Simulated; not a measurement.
# BaDy2CoO5, r2SCAN: a self-consistent calculation at fixed positions

Program: an electronic-structure code (development build), plane waves with its own PAW datasets. The cell is strained, with displaced atoms. It was generated, and needn't be a real material.

## Input

Lengths are in Å, energies in eV and positions fractional. Keys for the starting density, mixing and convergence are left out.

```yaml
crystal:
  lattice:
    - [0.030821, 5.818166, -0.008529]
    - [3.799679, 0.019961, -0.012752]
    - [1.934801, 2.927532, -5.812424]
  atoms:
    - { symbol: Ba, position: [0.991094, 0.997873, 0.9914] }
    - { symbol: Dy, position: [0.69733, 0.20016, 0.58403] }
    - { symbol: Dy, position: [0.30945, 0.813132, 0.38485] }
    - { symbol: Co, position: [0.50595, 0.508996, 0.992708] }
    - { symbol: O, position: [0.507064, 0.995409, 0.993609] }
    - { symbol: O, position: [0.093729, 0.389277, 0.303532] }
    - { symbol: O, position: [0.550682, 0.359891, 0.330576] }
    - { symbol: O, position: [0.91368, 0.688616, 0.692433] }
    - { symbol: O, position: [0.412419, 0.663846, 0.700276] }
kpoints:
  mp_grid: { grid: [4, 5, 3], shift: [0.0, 0.0, 0.5] }
magnetization:
  spin_polarized: false
scf:
  occupations: { method: fermi_dirac, width: 0.0147 }
  lower_state_search: standard
hamiltonian:
  pseudopotentials: { kind: paw }
  xc: r2scan
basis:
  ecutwfc: 500
```

## Result

- Free energy: -35176.8731 eV per cell, -3908.5415 eV per atom (its zero depends on the PAW datasets)
- Energy extrapolated to zero smearing: -35176.8582 eV per cell
- Valence electrons: 97
- k-points at the start of the run: 31
- Spin: not polarised

Electrons near each atom are the smooth valence density's integral over a sphere (radii in Å: Ba 1.40, Dy 1.40, Co 1.39, O 0.95). The spheres may overlap, only waves up to 11 Å⁻¹ are summed, and the values aren't ionic charges.

| Atom | Electrons |
|---|---|
| Ba 1 | 7.34 |
| Dy 2 | 17.97 |
| Dy 3 | 17.96 |
| Co 4 | 16.85 |
| O 5 | 5.80 |
| O 6 | 5.66 |
| O 7 | 5.72 |
| O 8 | 5.64 |
| O 9 | 5.65 |

Long-wave Fourier components of the smooth valence density, as the integral over the cell of the density times exp(-iG·r), in electrons:

| h k l | d, Å | Re | Im |
|---|---|---|---|
| 0 0 1 | 5.802 | -7.85 | -0.96 |
| 1 0 1 | 5.207 | -23.5 | 0.20 |
| 1 0 0 | 5.195 | -26.1 | 0.00 |
| 0 1 1 | 3.618 | -7.07 | 3.45 |
| 0 1 0 | 3.604 | -5.76 | 2.44 |
| 1 0 2 | 3.225 | 6.67 | 3.12 |
| 1 0 -1 | 3.217 | 9.88 | -1.24 |
| 1 1 1 | 3.197 | -13.6 | -1.13 |
| 1 -1 0 | 3.166 | -13.3 | 0.37 |
| 2 0 1 | 2.909 | 27.0 | 0.43 |
| 0 0 2 | 2.901 | 14.6 | 4.31 |
| 1 1 2 | 2.808 | 30.9 | 2.19 |
| 1 1 0 | 2.791 | 28.6 | 0.44 |
| 1 -1 -1 | 2.784 | 29.2 | -0.95 |

This state isn't known to be the ground state. Spin polarisation was switched off, and a magnetic state may lie much lower.
